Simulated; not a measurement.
# SrZn2Sb2, PBE: a self-consistent calculation at fixed positions

Program: an electronic-structure code (development build), plane waves with its own PAW datasets. The cell is a known structure type with other elements put in, at an estimated volume. It was generated, and needn't be a real material.

## Input

Lengths are in Å, energies in eV and positions fractional. Keys for the starting density, mixing and convergence are left out.

```yaml
crystal:
  lattice:
    - [2.256617, 3.908571, 0.0]
    - [-2.256617, 3.908571, 0.0]
    - [0.0, 0.0, 7.496817]
  atoms:
    - { symbol: Sr, position: [0.0, 0.0, 0.0] }
    - { symbol: Zn, position: [0.3333, 0.3334, 0.6308] }
    - { symbol: Zn, position: [0.6667, 0.6666, 0.3692] }
    - { symbol: Sb, position: [0.3333, 0.3334, 0.2508] }
    - { symbol: Sb, position: [0.6667, 0.6666, 0.7492] }
kpoints:
  mp_grid: { grid: [5, 5, 3], shift: [0.0, 0.0, 0.0] }
magnetization:
  spin_polarized: false
scf:
  occupations: { method: cold, width: 0.154 }
  lower_state_search: "off"
hamiltonian:
  pseudopotentials: { kind: paw }
  xc: pbe
basis:
  ecutwfc: 420
```

## Result

- Free energy: -23153.4958 eV per cell, -4630.6992 eV per atom (its zero depends on the PAW datasets)
- Energy extrapolated to zero smearing: -23153.4955 eV per cell
- Valence electrons: 64
- k-points at the start of the run: 24
- Spin: not polarised

Electrons near each atom are the smooth valence density's integral over a sphere (radii in Å: Sr 1.40, Zn 1.40, Sb 1.40). The spheres may overlap, only waves up to 11 Å⁻¹ are summed, and the values aren't ionic charges.

| Atom | Electrons |
|---|---|
| Sr 1 | 8.12 |
| Zn 2 | 11.13 |
| Zn 3 | 11.13 |
| Sb 4 | 13.25 |
| Sb 5 | 13.25 |

Long-wave Fourier components of the smooth valence density, as its integral over the cell times exp(-iG·r), in electrons:

| h k l | d, Å | Re | Im |
|---|---|---|---|
| 0 0 1 | 7.497 | -6.84 | 0.00 |
| 0 1 0 | 3.909 | -14.3 | 0.00 |
| 1 0 0 | 3.909 | -14.3 | 0.00 |
| 1 1 0 | 3.909 | -14.3 | 0.00 |
| 0 0 2 | 3.748 | -16.6 | 0.00 |
| 0 1 1 | 3.466 | 5.78 | 0.00 |
| 0 1 -1 | 3.466 | 17.3 | 0.00 |
| 1 0 1 | 3.466 | 5.77 | 0.00 |
| 1 0 -1 | 3.466 | 17.3 | 0.00 |
| 1 1 1 | 3.466 | 17.3 | 0.00 |
| 1 1 -1 | 3.466 | 5.77 | 0.00 |
| 0 1 2 | 2.705 | -0.79 | 0.00 |
| 0 1 -2 | 2.705 | 26.3 | 0.00 |
| 1 0 2 | 2.705 | -0.81 | 0.00 |

This state isn't known to be the ground state.
